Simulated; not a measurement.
# N3O6CdCs, a composed functional: a self-consistent calculation at fixed positions

Program: an electronic-structure code (development build), plane waves with its own PAW datasets. The cell is a slab in vacuum. It was generated, and needn't be a real material.

## Input

Lengths are in Å, energies in eV and positions fractional. Keys for the starting density, mixing and convergence are left out.

```yaml
crystal:
  lattice:
    - [5.5639, 0.0, 0.0]
    - [-0.034546, 5.559607, 0.0]
    - [0.0, 0.0, 21.70189151]
  atoms:
    - { symbol: "N", position: [0.040471, 0.090975, 0.45261243] }
    - { symbol: "N", position: [0.478508, 0.041872, 0.60832907] }
    - { symbol: "N", position: [0.090605, 0.485096, 0.59568618] }
    - { symbol: O, position: [0.866081, 0.001609, 0.48560261] }
    - { symbol: O, position: [0.607273, 0.867247, 0.58711162] }
    - { symbol: O, position: [0.998146, 0.605872, 0.55131019] }
    - { symbol: Cd, position: [0.014218, 0.02132, 0.59066756] }
    - { symbol: O, position: [0.243329, 0.074762, 0.47502384] }
    - { symbol: O, position: [0.566694, 0.243047, 0.60502487] }
    - { symbol: O, position: [0.080364, 0.568681, 0.39167093] }
    - { symbol: Cs, position: [0.554246, 0.554644, 0.4713052] }
kpoints:
  mp_grid: { grid: [3, 3, 1], shift: [0.0, 0.5, 0.0] }
magnetization:
  spin_polarized: false
scf:
  occupations: { method: fermi_dirac }
  lower_state_search: "off"
hamiltonian:
  pseudopotentials: { kind: paw }
  xc: { exchange: { slater: 0.14, rpw86: 0.86 }, correlation: pbe }
efield:
  axis: 3
  dipole_correction: true
  amplitude: 0.047
basis:
  ecutwfc: 420
```

## Result

- Free energy: -18513.1295 eV per cell, -1683.0118 eV per atom (its zero depends on the PAW datasets)
- Energy extrapolated to zero smearing: -18512.9043 eV per cell
- Valence electrons: 80
- k-points at the start of the run: 5
- Spin: not polarised

Electrons near each atom are the smooth valence density's integral over a sphere (radii in Å: N 1.02, O 0.95, Cd 1.40, Cs 1.40). The spheres may overlap, only waves up to 11 Å⁻¹ are summed, and the values aren't ionic charges.

| Atom | Electrons |
|---|---|
| N 1 | 5.83 |
| N 2 | 5.95 |
| N 3 | 4.99 |
| O 4 | 5.83 |
| O 5 | 5.84 |
| O 6 | 5.76 |
| Cd 7 | 18.48 |
| O 8 | 5.93 |
| O 9 | 5.96 |
| O 10 | 5.17 |
| Cs 11 | 6.66 |

Long-wave Fourier components of the smooth valence density, as its integral over the cell times exp(-iG·r), in electrons:

| h k l | d, Å | Re | Im |
|---|---|---|---|
| 0 0 1 | 21.702 | -69.9 | 16.9 |
| 0 0 2 | 10.851 | 43.7 | -26.8 |
| 0 0 3 | 7.234 | -11.8 | 25.8 |
| 1 0 0 | 5.564 | 19.8 | -1.87 |
| 0 1 0 | 5.560 | 19.6 | -2.35 |
| 0 0 4 | 5.426 | -14.2 | -14.7 |
| 1 0 1 | 5.389 | -20.3 | 2.74 |
| 1 0 -1 | 5.389 | -14.8 | -0.01 |
| 0 1 1 | 5.386 | -14.2 | 13.6 |
| 0 1 -1 | 5.386 | -20.4 | -10.2 |
| 1 0 2 | 4.951 | 15.9 | -3.51 |
| 1 0 -2 | 4.951 | 7.00 | 3.30 |
| 0 1 2 | 4.948 | 7.33 | -18.4 |
| 0 1 -2 | 4.948 | 15.4 | 18.2 |

This state isn't known to be the ground state.
